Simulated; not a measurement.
# HGe, r2SCAN with spin-orbit coupling: a self-consistent calculation at fixed positions

Program: an electronic-structure code (development build), plane waves with its own PAW datasets. The cell is a known structure type with other elements put in, at an estimated volume. It was generated, and needn't be a real material.

## Input

Lengths are in Å, energies in eV and positions fractional. Keys for the starting density, mixing and convergence are left out.

```yaml
crystal:
  lattice:
    - [0.0, 2.284557, 2.284557]
    - [2.284557, 0.0, 2.284557]
    - [2.284557, 2.284557, 0.0]
  atoms:
    - { symbol: H, position: [0.0, 0.0, 0.0] }
    - { symbol: Ge, position: [0.5, 0.5, 0.5] }
kpoints:
  mp_grid: { grid: [7, 7, 7], shift: [0.0, 0.0, 0.0] }
magnetization:
  noncollinear: true
  spin_orbit: true
scf:
  occupations: { method: fermi_dirac }
hamiltonian:
  pseudopotentials: { kind: paw_fr }
  xc: r2scan
basis:
  ecutwfc: 500
```

## Result

- Free energy: -4314.3593 eV per cell, -2157.1796 eV per atom (its zero depends on the PAW datasets)
- Energy extrapolated to zero smearing: -4314.3446 eV per cell
- Valence electrons: 15
- k-points at the start of the run: 20
- Spin: spinor wavefunctions, with every site's spin moment under 0.01 μB

Electrons near each atom are the smooth valence density's integral over a sphere (radii in Å: H 0.66, Ge 1.40). The spheres may overlap, only waves up to 11 Å⁻¹ are summed, and the values aren't ionic charges.

| Atom | Electrons |
|---|---|
| H 1 | 0.58 |
| Ge 2 | 12.59 |

Long-wave Fourier components of the smooth valence density, as its integral over the cell times exp(-iG·r), in electrons:

| h k l | d, Å | Re | Im |
|---|---|---|---|
| 0 0 1 | 2.638 | -8.29 | 0.00 |
| 0 1 0 | 2.638 | -8.29 | 0.00 |
| 1 0 0 | 2.638 | -8.29 | 0.00 |
| 1 1 1 | 2.638 | -8.29 | 0.00 |
| 0 1 1 | 2.285 | 8.56 | 0.00 |
| 1 0 1 | 2.285 | 8.56 | 0.00 |
| 1 1 0 | 2.285 | 8.56 | 0.00 |
| 0 1 -1 | 1.615 | 6.32 | 0.00 |
| 1 0 -1 | 1.615 | 6.32 | 0.00 |
| 1 1 2 | 1.615 | 6.32 | 0.00 |
| 1 2 1 | 1.615 | 6.32 | 0.00 |
| 1 -1 0 | 1.615 | 6.32 | 0.00 |
| 2 1 1 | 1.615 | 6.32 | 0.00 |
| 0 1 2 | 1.378 | -4.99 | 0.00 |

This state isn't known to be the ground state.
